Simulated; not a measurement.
# CuO2K2Cl2, ωPBEh: a self-consistent calculation at fixed positions

Program: an electronic-structure code (development build), plane waves with its own PAW datasets. The cell is a known structure type with other elements put in, then strained and with its atoms displaced. It was generated, and needn't be a real material.

## Input

Lengths are in Å, energies in eV and positions fractional. Keys for the starting density, mixing and convergence are left out.

```yaml
crystal:
  lattice:
    - [0.050434, 4.023648, -0.020978]
    - [4.047493, 0.050434, 0.019198]
    - [2.011781, 2.077671, -8.005333]
  atoms:
    - { symbol: Cu, position: [0.973788, 0.020076, 0.028924] }
    - { symbol: O, position: [0.513987, 0.017118, 0.992921] }
    - { symbol: O, position: [0.999968, 0.520551, 0.000711] }
    - { symbol: K, position: [0.418542, 0.405758, 0.222473] }
    - { symbol: K, position: [0.595717, 0.602159, 0.798355] }
    - { symbol: Cl, position: [0.170285, 0.211376, 0.627165] }
    - { symbol: Cl, position: [0.770408, 0.834735, 0.37988] }
kpoints:
  mp_grid: { grid: [3, 3, 2], shift: [0, 0, 0] }
magnetization:
  spin_polarized: false
scf:
  occupations: { method: fermi_dirac }
hamiltonian:
  pseudopotentials: { kind: paw }
  xc: wpbeh
basis:
  ecutwfc: 420
```

## Result

The hybrid ran on the mesh above. Its free energy and density were then corrected to a 5×5×3 mesh, by adding the change that a PBE run showed between the two meshes.

- Free energy: -12999.0827 eV per cell, -1857.0118 eV per atom (its zero depends on the PAW datasets)
- Valence electrons: 63
- k-points at the start of the run: 10
- Spin: not polarised

Electrons near each atom are the smooth valence density's integral over a sphere (radii in Å: Cu 1.40, O 0.95, K 1.40, Cl 1.28). The spheres may overlap, only waves up to 11 Å⁻¹ are summed, and the values aren't ionic charges.

| Atom | Electrons |
|---|---|
| Cu 1 | 18.48 |
| O 2 | 5.51 |
| O 3 | 5.51 |
| K 4 | 7.92 |
| K 5 | 7.93 |
| Cl 6 | 6.07 |
| Cl 7 | 6.11 |

Long-wave Fourier components of the smooth valence density, as its integral over the cell times exp(-iG·r), in electrons:

| h k l | d, Å | Re | Im |
|---|---|---|---|
| 0 0 1 | 8.004 | 24.0 | -3.05 |
| 0 0 2 | 4.002 | 14.2 | -3.78 |
| 0 1 0 | 3.932 | 9.09 | -2.13 |
| 0 1 1 | 3.914 | 9.28 | -4.20 |
| 1 0 1 | 3.911 | 11.1 | 1.59 |
| 1 0 0 | 3.892 | 7.95 | 4.09 |
| 0 1 -1 | 3.239 | 11.7 | 1.77 |
| 1 0 2 | 3.228 | 12.7 | -5.00 |
| 0 1 2 | 3.209 | 11.0 | -5.86 |
| 1 0 -1 | 3.196 | 10.6 | 4.35 |
| 1 1 1 | 2.889 | 21.5 | -1.95 |
| 1 -1 0 | 2.818 | 20.3 | 5.28 |
| 1 1 2 | 2.718 | 1.65 | -3.53 |
| 1 1 0 | 2.717 | 4.59 | 1.46 |

This state isn't known to be the ground state.
